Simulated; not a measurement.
# Cr2O8V2, r2SCAN: a self-consistent calculation at fixed positions

Program: an electronic-structure code (development build), plane waves with its own PAW datasets. The cell is strained, with displaced atoms. It was generated, and needn't be a real material.

## Input

Lengths are in Å, energies in eV and positions fractional. Keys for the starting density, mixing and convergence are left out.

```yaml
crystal:
  lattice:
    - [2.7903848, 4.13657342, 0.02076392]
    - [2.84641294, -4.17458082, -0.06049064]
    - [0.04264487, -0.05916892, -6.21846972]
  atoms:
    - { symbol: Cr, position: [0.00749202, 0.999765, 0.99728972] }
    - { symbol: Cr, position: [0.00513978, 0.00568476, 0.50284761] }
    - { symbol: O, position: [0.24402447, 0.7619176, 0.97519983] }
    - { symbol: O, position: [0.75816459, 0.24117762, 0.47684482] }
    - { symbol: O, position: [0.7560198, 0.2368852, 0.02440767] }
    - { symbol: O, position: [0.23752346, 0.76322288, 0.52565702] }
    - { symbol: O, position: [0.72886533, 0.7770484, 0.74981818] }
    - { symbol: O, position: [0.28119443, 0.22977413, 0.2483458] }
    - { symbol: O, position: [0.77832243, 0.72513531, 0.25105875] }
    - { symbol: O, position: [0.22436437, 0.27263398, 0.74751025] }
    - { symbol: V, position: [0.3527538, 0.6421223, 0.74811757] }
    - { symbol: V, position: [0.64377011, 0.35537573, 0.25304954] }
kpoints:
  mp_grid: { grid: [4, 4, 3], shift: [0.0, 0.0, 0.0] }
magnetization:
  spin_polarized: false
scf:
  occupations: { method: methfessel_paxton, width: 0.0166 }
  lower_state_search: "off"
hamiltonian:
  pseudopotentials: { kind: paw }
  xc: r2scan
total_charge: -1
basis:
  ecutwfc: 500
```

## Result

- Free energy: -17143.4297 eV per cell, -1428.6191 eV per atom (its zero depends on the PAW datasets)
- Energy extrapolated to zero smearing: -17143.4295 eV per cell
- Valence electrons: 103
- k-points at the start of the run: 26
- Spin: not polarised

Electrons near each atom are the smooth valence density's integral over a sphere (radii in Å: Cr 1.40, O 0.95, V 1.40). The spheres may overlap, only waves up to 11 Å⁻¹ are summed, and the values aren't ionic charges.

| Atom | Electrons |
|---|---|
| Cr 1 | 13.54 |
| Cr 2 | 13.59 |
| O 3 | 5.74 |
| O 4 | 5.78 |
| O 5 | 5.72 |
| O 6 | 5.78 |
| O 7 | 5.77 |
| O 8 | 5.82 |
| O 9 | 5.77 |
| O 10 | 5.79 |
| V 11 | 14.75 |
| V 12 | 14.97 |

Long-wave Fourier components of the smooth valence density, as its integral over the cell times exp(-iG·r), in electrons:

| h k l | d, Å | Re | Im |
|---|---|---|---|
| 0 0 1 | 6.217 | -0.40 | 0.53 |
| 0 1 0 | 4.693 | 11.7 | -0.54 |
| 1 0 0 | 4.636 | 11.4 | -0.95 |
| 1 -1 0 | 4.155 | 16.0 | -1.01 |
| 0 1 1 | 3.787 | -17.4 | 1.02 |
| 1 0 1 | 3.717 | 17.6 | 0.55 |
| 1 0 -1 | 3.715 | -17.9 | -1.01 |
| 0 1 -1 | 3.706 | 17.8 | -0.12 |
| 1 -1 -1 | 3.485 | 23.0 | -0.49 |
| 1 -1 1 | 3.424 | -22.8 | 0.11 |
| 0 0 2 | 3.109 | 1.25 | -0.21 |
| 1 1 0 | 2.818 | 33.3 | -0.22 |
| 0 1 2 | 2.619 | 27.4 | -0.38 |
| 1 0 2 | 2.583 | 25.9 | -0.66 |

This state isn't known to be the ground state.
